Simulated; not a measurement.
# Ru4Lu4, PBE: a self-consistent calculation at fixed positions

Program: an electronic-structure code (development build), plane waves with its own PAW datasets. The cell is strained, with displaced atoms. It was generated, and needn't be a real material.

## Input

Lengths are in Å, energies in eV and positions fractional. Keys for the starting density, mixing and convergence are left out.

```yaml
crystal:
  lattice:
    - [6.636481, 3.368278, -0.239367]
    - [0.101001, 6.534555, -0.077869]
    - [-0.100216, -0.038935, 3.426856]
  atoms:
    - { symbol: Ru, position: [0.242707, 0.120396, 0.489411] }
    - { symbol: Ru, position: [0.228662, 0.664531, 0.508857] }
    - { symbol: Ru, position: [0.74562, 0.357628, 0.528171] }
    - { symbol: Ru, position: [0.761464, 0.874833, 0.523469] }
    - { symbol: Lu, position: [0.013537, 0.001857, 0.011464] }
    - { symbol: Lu, position: [0.006938, 0.518436, 0.003128] }
    - { symbol: Lu, position: [0.4819, 0.247315, 0.964653] }
    - { symbol: Lu, position: [0.483578, 0.744268, 0.989964] }
kpoints:
  mp_grid: { grid: [3, 3, 5], shift: [0.5, 0.5, 0.5] }
magnetization:
  spin_polarized: false
scf:
  occupations: { method: fermi_dirac }
  lower_state_search: "off"
hamiltonian:
  pseudopotentials: { kind: paw }
  xc: pbe
basis:
  ecutwfc: 420
```

## Result

- Free energy: -82446.5587 eV per cell, -10305.8198 eV per atom (its zero depends on the PAW datasets)
- Energy extrapolated to zero smearing: -82446.4452 eV per cell
- Valence electrons: 164
- k-points at the start of the run: 23
- Spin: not polarised

Electrons near each atom are the smooth valence density's integral over a sphere (radii in Å: Ru 1.40, Lu 1.40). The spheres may overlap, only waves up to 11 Å⁻¹ are summed, and the values aren't ionic charges.

| Atom | Electrons |
|---|---|
| Ru 1 | 15.24 |
| Ru 2 | 15.32 |
| Ru 3 | 15.07 |
| Ru 4 | 15.12 |
| Lu 5 | 23.35 |
| Lu 6 | 23.15 |
| Lu 7 | 23.10 |
| Lu 8 | 23.16 |

Long-wave Fourier components of the smooth valence density, as the integral over the cell of the density times exp(-iG·r), in electrons:

| h k l | d, Å | Re | Im |
|---|---|---|---|
| 1 0 0 | 6.575 | 3.40 | -7.76 |
| 1 1 0 | 5.920 | 4.21 | 1.62 |
| 0 1 0 | 5.781 | 3.87 | 3.70 |
| 2 1 0 | 3.691 | -3.13 | 2.01 |
| 1 -1 0 | 3.591 | -1.74 | -6.06 |
| 0 0 1 | 3.422 | 30.4 | 6.96 |
| 2 0 0 | 3.288 | 29.9 | 0.33 |
| 1 2 0 | 3.265 | 30.3 | -0.25 |
| 1 0 -1 | 3.111 | 1.27 | 0.67 |
| 1 1 -1 | 3.024 | 1.36 | 0.49 |
| 1 0 1 | 2.964 | -4.38 | -11.9 |
| 2 2 0 | 2.960 | 2.08 | -17.7 |
| 0 1 1 | 2.953 | -0.96 | -0.53 |
| 0 1 -1 | 2.936 | -5.18 | 2.80 |

This state isn't known to be the ground state.
